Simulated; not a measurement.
# V2B10CeLa2Co4, PBE: a self-consistent calculation at fixed positions

Program: an electronic-structure code (development build), plane waves with its own PAW datasets. The cell is a stack of two films. It was generated, and needn't be a real material.

## Input

Lengths are in Å, energies in eV and positions fractional. Keys for the starting density, mixing and convergence are left out.

```yaml
crystal:
  lattice:
    - [3.427555, 0.008904, 0.022405]
    - [1.699572, -5.413514, 0.014708]
    - [0.086385, -0.008472, 13.109895]
  atoms:
    - { symbol: V, position: [0.625196, 0.140761, 0.059195] }
    - { symbol: V, position: [0.784333, 0.757848, 0.181393] }
    - { symbol: B, position: [0.403791, 0.505814, 0.078799] }
    - { symbol: B, position: [0.00267, 0.399493, 0.158553] }
    - { symbol: B, position: [0.815906, 0.708955, 0.316872] }
    - { symbol: B, position: [0.242382, 0.957055, 0.289478] }
    - { symbol: B, position: [0.250921, 0.858163, 0.057405] }
    - { symbol: B, position: [0.159573, 0.042947, 0.169257] }
    - { symbol: Ce, position: [0.540017, 0.33024, 0.291819] }
    - { symbol: La, position: [0.674979, 0.266391, 0.544225] }
    - { symbol: La, position: [0.77757, 0.027339, 0.826318] }
    - { symbol: Co, position: [0.405039, 0.833796, 0.475228] }
    - { symbol: Co, position: [0.489182, 0.598913, 0.750553] }
    - { symbol: Co, position: [0.923118, 0.696642, 0.611283] }
    - { symbol: Co, position: [0.05429, 0.484666, 0.890858] }
    - { symbol: B, position: [0.968219, 0.624007, 0.438516] }
    - { symbol: B, position: [0.113757, 0.393712, 0.717741] }
    - { symbol: B, position: [0.31893, 0.9393, 0.657448] }
    - { symbol: B, position: [0.471874, 0.727655, 0.934351] }
kpoints:
  mp_grid: { grid: [6, 4, 2], shift: [0.5, 0.5, 0.0] }
magnetization:
  spin_polarized: false
scf:
  occupations: { method: fermi_dirac }
  lower_state_search: "off"
hamiltonian:
  pseudopotentials: { kind: paw }
  xc: pbe
basis:
  ecutwfc: 420
```

## Result

- Free energy: -46962.7501 eV per cell, -2471.7237 eV per atom (its zero depends on the PAW datasets)
- Energy extrapolated to zero smearing: -46962.4997 eV per cell
- Valence electrons: 158
- k-points at the start of the run: 24
- Spin: not polarised

Electrons near each atom are the smooth valence density's integral over a sphere (radii in Å: V 1.40, B 1.15, Ce 1.40, La 1.40, Co 1.39). The spheres may overlap, only waves up to 11 Å⁻¹ are summed, and the values aren't ionic charges.

| Atom | Electrons |
|---|---|
| V 1 | 12.47 |
| V 2 | 13.05 |
| B 3 | 2.82 |
| B 4 | 3.06 |
| B 5 | 3.23 |
| B 6 | 2.86 |
| B 7 | 3.05 |
| B 8 | 3.33 |
| Ce 9 | 9.59 |
| La 10 | 8.34 |
| La 11 | 8.35 |
| Co 12 | 16.73 |
| Co 13 | 16.96 |
| Co 14 | 16.88 |
| Co 15 | 16.56 |
| B 16 | 2.93 |
| B 17 | 2.71 |
| B 18 | 2.60 |
| B 19 | 2.65 |

Long-wave Fourier components of the smooth valence density, as its integral over the cell times exp(-iG·r), in electrons:

| h k l | d, Å | Re | Im |
|---|---|---|---|
| 0 0 1 | 13.109 | -3.23 | 13.0 |
| 0 0 2 | 6.554 | -2.79 | -9.52 |
| 0 1 0 | 5.418 | -15.4 | 27.4 |
| 0 1 1 | 5.010 | -14.2 | -39.9 |
| 0 1 -1 | 5.005 | 6.03 | 0.14 |
| 0 0 3 | 4.370 | -20.4 | 3.97 |
| 0 1 2 | 4.179 | 25.3 | -12.1 |
| 0 1 -2 | 4.173 | 6.36 | 6.77 |
| 0 1 3 | 3.404 | -4.04 | -22.3 |
| 0 1 -3 | 3.399 | -4.39 | 0.79 |
| 0 0 4 | 3.277 | 0.35 | -2.91 |
| 1 0 0 | 3.273 | -8.22 | 12.1 |
| 1 1 0 | 3.263 | -10.5 | 7.18 |
| 1 0 1 | 3.184 | 12.0 | 10.5 |

This state isn't known to be the ground state.
